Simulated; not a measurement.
# Pt3Mg3Nd3, PBE +U: a self-consistent calculation at fixed positions

Program: an electronic-structure code (development build), plane waves with its own PAW datasets. The cell is strained, with displaced atoms. It was generated, and needn't be a real material.

## Input

Lengths are in Å, energies in eV and positions fractional. Keys for the starting density, mixing and convergence are left out.

```yaml
crystal:
  lattice:
    - [7.395288, -0.000665, 0.100675]
    - [-3.69822, 6.377186, -0.132224]
    - [0.055328, -0.051964, 4.251892]
  atoms:
    - { symbol: Pt, position: [0.342644, 0.672063, 0.489339] }
    - { symbol: Pt, position: [0.674103, 0.343939, 0.492547] }
    - { symbol: Mg, position: [0.241561, 0.006975, 0.499912] }
    - { symbol: Mg, position: [0.752714, 0.7573, 0.501271] }
    - { symbol: Mg, position: [0.007237, 0.23924, 0.491966] }
    - { symbol: Pt, position: [0.989897, 0.999088, 0.00258] }
    - { symbol: Nd, position: [0.584001, 0.000355, 0.984463], spin: 3.0 }
    - { symbol: Nd, position: [0.413158, 0.419437, 0.993689], spin: 3.0 }
    - { symbol: Nd, position: [0.003753, 0.58488, 0.980008], spin: 3.0 }
kpoints:
  mp_grid: { grid: [3, 3, 4], shift: [0.5, 0.0, 0.5] }
magnetization:
  spin_polarized: true
scf:
  occupations: { method: fermi_dirac }
hamiltonian:
  pseudopotentials: { kind: paw }
  xc: pbe
  hubbard:
    projectors: all-electron-ortho-atomic
    sites: [{ species: Nd, l: f, u_eff: 2.51 }]
basis:
  ecutwfc: 420
```

## Result

- Free energy: -65339.8212 eV per cell, -7259.9801 eV per atom (its zero depends on the PAW datasets)
- Energy extrapolated to zero smearing: -65339.6821 eV per cell
- Valence electrons: 126
- k-points at the start of the run: 18
- Spin: collinear
- Total spin moment of the cell: about 10.3 μB

Electrons near each atom are the smooth valence density's integral over a sphere (radii in Å: Pt 1.40, Mg 1.40, Nd 1.40). The spheres may overlap, only waves up to 11 Å⁻¹ are summed, and the values aren't ionic charges. The spin moments are the program's own, from other spheres that don't overlap.

| Atom | Electrons | Spin moment, μB |
|---|---|---|
| Pt 1 | 17.02 | -0.03 |
| Pt 2 | 16.99 | -0.02 |
| Mg 3 | 9.07 | 0.02 |
| Mg 4 | 9.13 | 0.02 |
| Mg 5 | 9.12 | 0.01 |
| Pt 6 | 17.03 | -0.01 |
| Nd 7 | 11.53 | 3.17 |
| Nd 8 | 11.53 | 3.17 |
| Nd 9 | 11.52 | 3.17 |

Long-wave Fourier components of the smooth valence density, as its integral over the cell times exp(-iG·r), in electrons:

| h k l | d, Å | Re | Im |
|---|---|---|---|
| 1 0 0 | 6.397 | 1.24 | 1.04 |
| 1 -1 0 | 6.395 | 3.07 | 1.84 |
| 0 1 0 | 6.375 | 1.18 | 0.78 |
| 0 0 1 | 4.250 | -10.9 | 0.25 |
| 2 -1 0 | 3.697 | 21.8 | -1.06 |
| 1 1 0 | 3.685 | 20.9 | -1.24 |
| 1 -2 0 | 3.684 | 22.2 | 2.70 |
| 1 -1 1 | 3.599 | 10.4 | 0.22 |
| 0 1 -1 | 3.578 | 11.7 | -0.23 |
| 1 0 1 | 3.557 | 10.8 | 0.32 |
| 1 0 -1 | 3.523 | 11.7 | -0.06 |
| 0 1 1 | 3.496 | 10.4 | 0.01 |
| 1 -1 -1 | 3.483 | 8.71 | 1.63 |
| 2 0 0 | 3.198 | 6.71 | 1.24 |

This state isn't known to be the ground state. An open f shell has many self-consistent states, and a run often ends in a higher one.
